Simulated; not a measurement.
# Mn2H4O4, LDA: a self-consistent calculation at fixed positions

Program: an electronic-structure code (development build), plane waves with its own PAW datasets. The cell is a known structure type with other elements put in, at an estimated volume. It was generated, and needn't be a real material.

## Input

Lengths are in Å, energies in eV and positions fractional. Keys for the starting density, mixing and convergence are left out.

```yaml
crystal:
  lattice:
    - [-0.08287587, 0.0, 3.12303472]
    - [5.1983272, 0.0, 0.0]
    - [2.55772517, 4.69125147, 1.56151686]
  atoms:
    - { symbol: Mn, position: [0.84746, 0.84746, 0.30508] }
    - { symbol: Mn, position: [0.15254, 0.15254, 0.69492] }
    - { symbol: H, position: [0.162532, 0.675914, 0.67609] }
    - { symbol: H, position: [0.838622, 0.352004, 0.32391] }
    - { symbol: H, position: [0.832, 0.5, 0.0] }
    - { symbol: O, position: [0.489, 0.115, 0.0] }
    - { symbol: O, position: [0.2154, 0.5994, 0.5592] }
    - { symbol: O, position: [0.7746, 0.1586, 0.4408] }
    - { symbol: H, position: [0.25, 0.666, 0.0] }
    - { symbol: O, position: [0.942, 0.687, 0.0] }
kpoints:
  mp_grid: { grid: [6, 4, 4], shift: [0.0, 0.0, 0.5] }
magnetization:
  spin_polarized: false
scf:
  occupations: { method: fermi_dirac, width: 0.0576 }
  lower_state_search: "off"
hamiltonian:
  pseudopotentials: { kind: paw }
  xc: lda
basis:
  ecutwfc: 420
```

## Result

- Free energy: -9960.5935 eV per cell, -996.0593 eV per atom (its zero depends on the PAW datasets)
- Energy extrapolated to zero smearing: -9960.5250 eV per cell
- Valence electrons: 58
- k-points at the start of the run: 48
- Spin: not polarised

Electrons near each atom are the smooth valence density's integral over a sphere (radii in Å: Mn 1.40, H 0.66, O 0.95). The spheres may overlap, only waves up to 11 Å⁻¹ are summed, and the values aren't ionic charges.

| Atom | Electrons |
|---|---|
| Mn 1 | 14.64 |
| Mn 2 | 14.64 |
| H 3 | 1.30 |
| H 4 | 1.30 |
| H 5 | 0.90 |
| O 6 | 5.51 |
| O 7 | 5.90 |
| O 8 | 5.90 |
| H 9 | 1.03 |
| O 10 | 5.98 |

Long-wave Fourier components of the smooth valence density, as the integral over the cell of the density times exp(-iG·r), in electrons:

| h k l | d, Å | Re | Im |
|---|---|---|---|
| 0 0 1 | 4.691 | -7.16 | 0.00 |
| 0 1 0 | 4.546 | 13.2 | 0.52 |
| 0 1 1 | 4.546 | 13.2 | 0.52 |
| 1 0 0 | 2.963 | 14.0 | 1.23 |
| 1 0 1 | 2.963 | 14.0 | 1.23 |
| 1 -1 0 | 2.709 | 8.70 | -1.85 |
| 0 1 -1 | 2.680 | -13.7 | 4.40 |
| 0 1 2 | 2.680 | -13.7 | 4.40 |
| 1 1 1 | 2.646 | 6.63 | -0.40 |
| 0 2 1 | 2.598 | 18.1 | 0.80 |
| 1 -1 1 | 2.346 | -3.69 | -10.8 |
| 1 -1 -1 | 2.346 | -3.69 | -10.8 |
| 0 0 2 | 2.346 | -0.59 | 0.00 |
| 1 1 0 | 2.305 | -5.98 | 9.32 |

This state isn't known to be the ground state. Spin polarisation was switched off, and a magnetic state may lie much lower.
